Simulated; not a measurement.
# Bi2Mg2Ba, a composed functional: a self-consistent calculation at fixed positions

Program: an electronic-structure code (development build), plane waves with its own PAW datasets. The cell is strained, with displaced atoms. It was generated, and needn't be a real material.

## Input

Lengths are in Å, energies in eV and positions fractional. Keys for the starting density, mixing and convergence are left out.

```yaml
crystal:
  lattice:
    - [2.412706, 4.214992, -0.075037]
    - [-2.489177, 4.259143, -0.020746]
    - [-0.091826, -0.093533, 8.325551]
  atoms:
    - { symbol: Bi, position: [0.329155, 0.387052, 0.264767] }
    - { symbol: Bi, position: [0.664506, 0.707867, 0.752405] }
    - { symbol: Mg, position: [0.381685, 0.292303, 0.636289] }
    - { symbol: Mg, position: [0.595906, 0.675661, 0.391522] }
    - { symbol: Ba, position: [0.965113, 0.051194, 0.010415] }
kpoints:
  mp_grid: { grid: [4, 4, 2], shift: [0.0, 0.5, 0.0] }
magnetization:
  spin_polarized: false
scf:
  occupations: { method: fermi_dirac, width: 0.033 }
  lower_state_search: "off"
hamiltonian:
  pseudopotentials: { kind: paw }
  xc: { exchange: rpbe, correlation: pbe }
basis:
  ecutwfc: 420
```

## Result

- Free energy: -34639.0656 eV per cell, -6927.8131 eV per atom (its zero depends on the PAW datasets)
- Energy extrapolated to zero smearing: -34639.0656 eV per cell
- Valence electrons: 60
- k-points at the start of the run: 16
- Spin: not polarised

Electrons near each atom are the smooth valence density's integral over a sphere (radii in Å: Bi 1.40, Mg 1.40, Ba 1.40). The spheres may overlap, only waves up to 11 Å⁻¹ are summed, and the values aren't ionic charges.

| Atom | Electrons |
|---|---|
| Bi 1 | 13.05 |
| Bi 2 | 13.04 |
| Mg 3 | 8.84 |
| Mg 4 | 8.88 |
| Ba 5 | 7.37 |

Long-wave Fourier components of the smooth valence density, as the integral over the cell of the density times exp(-iG·r), in electrons:

| h k l | d, Å | Re | Im |
|---|---|---|---|
| 0 0 1 | 8.322 | -6.07 | 0.66 |
| 0 1 0 | 4.276 | -11.5 | 1.07 |
| 1 1 0 | 4.236 | -8.99 | 1.43 |
| 1 0 0 | 4.208 | -17.7 | 0.10 |
| 0 0 2 | 4.161 | -15.2 | 1.48 |
| 0 1 1 | 3.816 | 3.18 | 3.99 |
| 1 1 -1 | 3.810 | 1.30 | 7.12 |
| 1 0 -1 | 3.803 | 24.2 | 2.98 |
| 0 1 -1 | 3.791 | 15.4 | -6.54 |
| 1 1 1 | 3.741 | 14.5 | -7.16 |
| 1 0 1 | 3.710 | 3.46 | 1.03 |
| 1 0 -2 | 3.005 | 18.1 | 4.06 |
| 1 1 -2 | 3.003 | -0.93 | -5.99 |
| 0 1 2 | 2.994 | -1.54 | -4.26 |

This state isn't known to be the ground state.
